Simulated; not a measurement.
# SrF6Cr, LDA with spin-orbit coupling: a self-consistent calculation at fixed positions

Program: an electronic-structure code (development build), plane waves with its own PAW datasets. The cell matches entry 1525279 of the Crystallography Open Database, at 0.983 times its volume per atom.

## Input

Lengths are in Å, energies in eV and positions fractional. Keys for the starting density, mixing and convergence are left out.

```yaml
crystal:
  lattice:
    - [3.534496, 2.04064, 2.274795]
    - [-3.534496, 2.04064, 2.274795]
    - [0.0, -4.081281, 2.274795]
  atoms:
    - { symbol: Sr, position: [0.5, 0.5, 0.5] }
    - { symbol: F, position: [0.263, 0.888, 0.263] }
    - { symbol: F, position: [0.263, 0.263, 0.888] }
    - { symbol: F, position: [0.888, 0.263, 0.263] }
    - { symbol: F, position: [0.737, 0.112, 0.737] }
    - { symbol: F, position: [0.112, 0.737, 0.737] }
    - { symbol: F, position: [0.737, 0.737, 0.112] }
    - { symbol: Cr, position: [0.0, 0.0, 0.0], spin: 3, spin_axis: [0.0, -0.87348, 0.48686] }
kpoints:
  mp_grid: { grid: [4, 4, 4], shift: [0.0, 0.0, 0.0] }
magnetization:
  noncollinear: true
  spin_orbit: true
scf:
  occupations: { method: fermi_dirac, width: 0.0171 }
hamiltonian:
  pseudopotentials: { kind: paw_fr }
  xc: lda
basis:
  ecutwfc: 420
```

## Result

- Free energy: -11537.8502 eV per cell, -1442.2313 eV per atom (its zero depends on the PAW datasets)
- Energy extrapolated to zero smearing: -11537.8466 eV per cell
- Valence electrons: 66
- k-points at the start of the run: 24
- Spin: spinor wavefunctions
- Total spin moment of the cell: about (0.0, 0.0, 2.0) μB

Electrons near each atom are the smooth valence density's integral over a sphere (radii in Å: Sr 1.40, F 0.96, Cr 1.40). The spheres may overlap, only waves up to 11 Å⁻¹ are summed, and the values aren't ionic charges. The spin moments are the program's own, under a smooth weight round each atom that overlaps its neighbours', so an atom can show some of a neighbour's spin and they needn't add up to the total.

| Atom | Electrons | Spin moment (x, y, z), μB |
|---|---|---|
| Sr 1 | 7.94 | 0.00, 0.00, 0.00 |
| F 2 | 6.71 | 0.00, 0.00, 0.17 |
| F 3 | 6.71 | 0.00, 0.00, 0.17 |
| F 4 | 6.71 | 0.00, 0.00, 0.17 |
| F 5 | 6.71 | 0.00, 0.00, 0.17 |
| F 6 | 6.71 | 0.00, 0.00, 0.17 |
| F 7 | 6.71 | 0.00, 0.00, 0.17 |
| Cr 8 | 15.81 | 0.00, 0.01, 1.72 |

Long-wave Fourier components of the smooth valence density, as its integral over the cell times exp(-iG·r), in electrons:

| h k l | d, Å | Re | Im |
|---|---|---|---|
| 0 1 0 | 4.557 | 12.1 | 0.00 |
| 1 0 0 | 4.557 | 12.1 | 0.00 |
| 0 0 1 | 4.557 | 12.1 | 0.00 |
| 1 -1 0 | 3.534 | 10.6 | 0.00 |
| 0 1 -1 | 3.534 | 10.6 | 0.00 |
| 1 0 -1 | 3.534 | 10.6 | 0.00 |
| 0 1 1 | 2.981 | 15.6 | 0.00 |
| 1 0 1 | 2.981 | 15.6 | 0.00 |
| 1 1 0 | 2.981 | 15.6 | 0.00 |
| 1 -1 1 | 2.793 | 13.7 | 0.00 |
| 1 -1 -1 | 2.793 | 13.7 | 0.00 |
| 1 1 -1 | 2.793 | 13.7 | 0.00 |
| 0 2 0 | 2.279 | -5.77 | 0.00 |
| 2 0 0 | 2.279 | -5.77 | 0.00 |

This state isn't known to be the ground state.
